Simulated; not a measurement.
# Eu8Ni2, PBEsol: a self-consistent calculation at fixed positions

Program: an electronic-structure code (development build), plane waves with its own PAW datasets. The cell is a known structure type with other elements put in, at an estimated volume. It was generated, and needn't be a real material.

## Input

Lengths are in Å, energies in eV and positions fractional. Keys for the starting density, mixing and convergence are left out.

```yaml
crystal:
  lattice:
    - [-4.565647, 4.565647, 4.196518]
    - [4.565647, -4.565647, 4.196518]
    - [4.565647, 4.565647, -4.196518]
  atoms:
    - { symbol: Eu, position: [0.2351, 0.9308, 0.3043] }
    - { symbol: Eu, position: [0.6808, 0.8765, 0.1957] }
    - { symbol: Eu, position: [0.6265, 0.9308, 0.6957] }
    - { symbol: Eu, position: [0.6808, 0.4851, 0.8043] }
    - { symbol: Eu, position: [0.5149, 0.3192, 0.1957] }
    - { symbol: Eu, position: [0.0692, 0.7649, 0.6957] }
    - { symbol: Eu, position: [0.1235, 0.3192, 0.8043] }
    - { symbol: Eu, position: [0.0692, 0.3735, 0.3043] }
    - { symbol: Ni, position: [0.0, 0.0, 0.0] }
    - { symbol: Ni, position: [0.75, 0.25, 0.5] }
kpoints:
  mp_grid: { grid: [3, 3, 3], shift: [0.5, 0.5, 0.5] }
magnetization:
  spin_polarized: false
scf:
  occupations: { method: fermi_dirac }
  lower_state_search: "off"
hamiltonian:
  pseudopotentials: { kind: paw }
  xc: pbesol
basis:
  ecutwfc: 420
```

## Result

- Free energy: -80872.8173 eV per cell, -8087.2817 eV per atom (its zero depends on the PAW datasets)
- Energy extrapolated to zero smearing: -80869.3358 eV per cell
- Valence electrons: 172
- k-points at the start of the run: 6
- Spin: not polarised

Electrons near each atom are the smooth valence density's integral over a sphere (radii in Å: Eu 1.40, Ni 1.38). The spheres may overlap, only waves up to 11 Å⁻¹ are summed, and the values aren't ionic charges.

| Atom | Electrons |
|---|---|
| Eu 1 | 14.72 |
| Eu 2 | 14.72 |
| Eu 3 | 14.72 |
| Eu 4 | 14.72 |
| Eu 5 | 14.72 |
| Eu 6 | 14.72 |
| Eu 7 | 14.72 |
| Eu 8 | 14.72 |
| Ni 9 | 17.51 |
| Ni 10 | 17.51 |

Long-wave Fourier components of the smooth valence density, as its integral over the cell times exp(-iG·r), in electrons:

| h k l | d, Å | Re | Im |
|---|---|---|---|
| 0 1 0 | 6.179 | 18.0 | -18.0 |
| 0 1 -1 | 6.179 | 18.0 | 18.0 |
| 1 0 0 | 6.179 | 18.0 | 18.0 |
| 1 0 -1 | 6.179 | 18.0 | -18.0 |
| 1 -1 1 | 4.566 | 43.3 | 0.00 |
| 1 -1 -1 | 4.566 | 43.3 | 0.00 |
| 0 1 1 | 3.672 | -3.59 | -3.59 |
| 0 1 -2 | 3.672 | -3.59 | 3.59 |
| 1 0 1 | 3.672 | -3.59 | 3.59 |
| 1 0 -2 | 3.672 | -3.59 | -3.59 |
| 1 -2 0 | 3.672 | -3.59 | 3.59 |
| 1 -2 1 | 3.672 | -3.59 | -3.59 |
| 2 -1 0 | 3.672 | -3.59 | 3.59 |
| 2 -1 -1 | 3.672 | -3.59 | -3.59 |

This state isn't known to be the ground state.
